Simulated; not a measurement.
# Se2Si2Na2, PBE with spin-orbit coupling: a self-consistent calculation at fixed positions

Program: an electronic-structure code (development build), plane waves with its own PAW datasets. The cell is a known structure type with other elements put in, at an estimated volume. It was generated, and needn't be a real material.

## Input

Lengths are in Å, energies in eV and positions fractional. Keys for the starting density, mixing and convergence are left out.

```yaml
crystal:
  lattice:
    - [4.418813, 0.0, 0.0]
    - [0.0, 4.418813, 0.0]
    - [0.0, 0.0, 7.88547]
  atoms:
    - { symbol: Se, position: [0.75, 0.25, 0.0] }
    - { symbol: Se, position: [0.25, 0.75, 0.0] }
    - { symbol: Si, position: [0.25, 0.25, 0.223] }
    - { symbol: Si, position: [0.75, 0.75, 0.777] }
    - { symbol: Na, position: [0.25, 0.25, 0.622] }
    - { symbol: Na, position: [0.75, 0.75, 0.378] }
kpoints:
  mp_grid: { grid: [4, 4, 3], shift: [0.5, 0.5, 0.0] }
magnetization:
  noncollinear: true
  spin_orbit: true
scf:
  occupations: { method: fermi_dirac }
hamiltonian:
  pseudopotentials: { kind: paw_fr }
  xc: pbe
basis:
  ecutwfc: 420
```

## Result

- Free energy: -15181.1660 eV per cell, -2530.1943 eV per atom (its zero depends on the PAW datasets)
- Energy extrapolated to zero smearing: -15181.0979 eV per cell
- Valence electrons: 58
- k-points at the start of the run: 6
- Spin: spinor wavefunctions, with every site's spin moment under 0.01 μB

Electrons near each atom are the smooth valence density's integral over a sphere (radii in Å: Se 1.40, Si 1.40, Na 1.40). The spheres may overlap, only waves up to 11 Å⁻¹ are summed, and the values aren't ionic charges.

| Atom | Electrons |
|---|---|
| Se 1 | 14.83 |
| Se 2 | 14.83 |
| Si 3 | 2.80 |
| Si 4 | 2.80 |
| Na 5 | 8.22 |
| Na 6 | 8.22 |

Long-wave Fourier components of the smooth valence density, as its integral over the cell times exp(-iG·r), in electrons:

| h k l | d, Å | Re | Im |
|---|---|---|---|
| 0 0 1 | 7.886 | 19.0 | 0.00 |
| 0 0 2 | 3.943 | 22.2 | 0.00 |
| 0 1 1 | 3.855 | 6.54 | 0.00 |
| 0 1 -1 | 3.855 | -6.54 | 0.00 |
| 1 0 1 | 3.855 | 6.54 | 0.00 |
| 1 0 -1 | 3.855 | -6.54 | 0.00 |
| 1 1 0 | 3.125 | 6.60 | 0.00 |
| 1 -1 0 | 3.125 | -6.60 | 0.00 |
| 0 1 2 | 2.942 | -13.7 | 0.00 |
| 0 1 -2 | 2.942 | 13.7 | 0.00 |
| 1 0 2 | 2.942 | -13.7 | 0.00 |
| 1 0 -2 | 2.942 | 13.7 | 0.00 |
| 1 1 1 | 2.905 | 30.4 | 0.00 |
| 1 1 -1 | 2.905 | 30.4 | 0.00 |

This state isn't known to be the ground state.
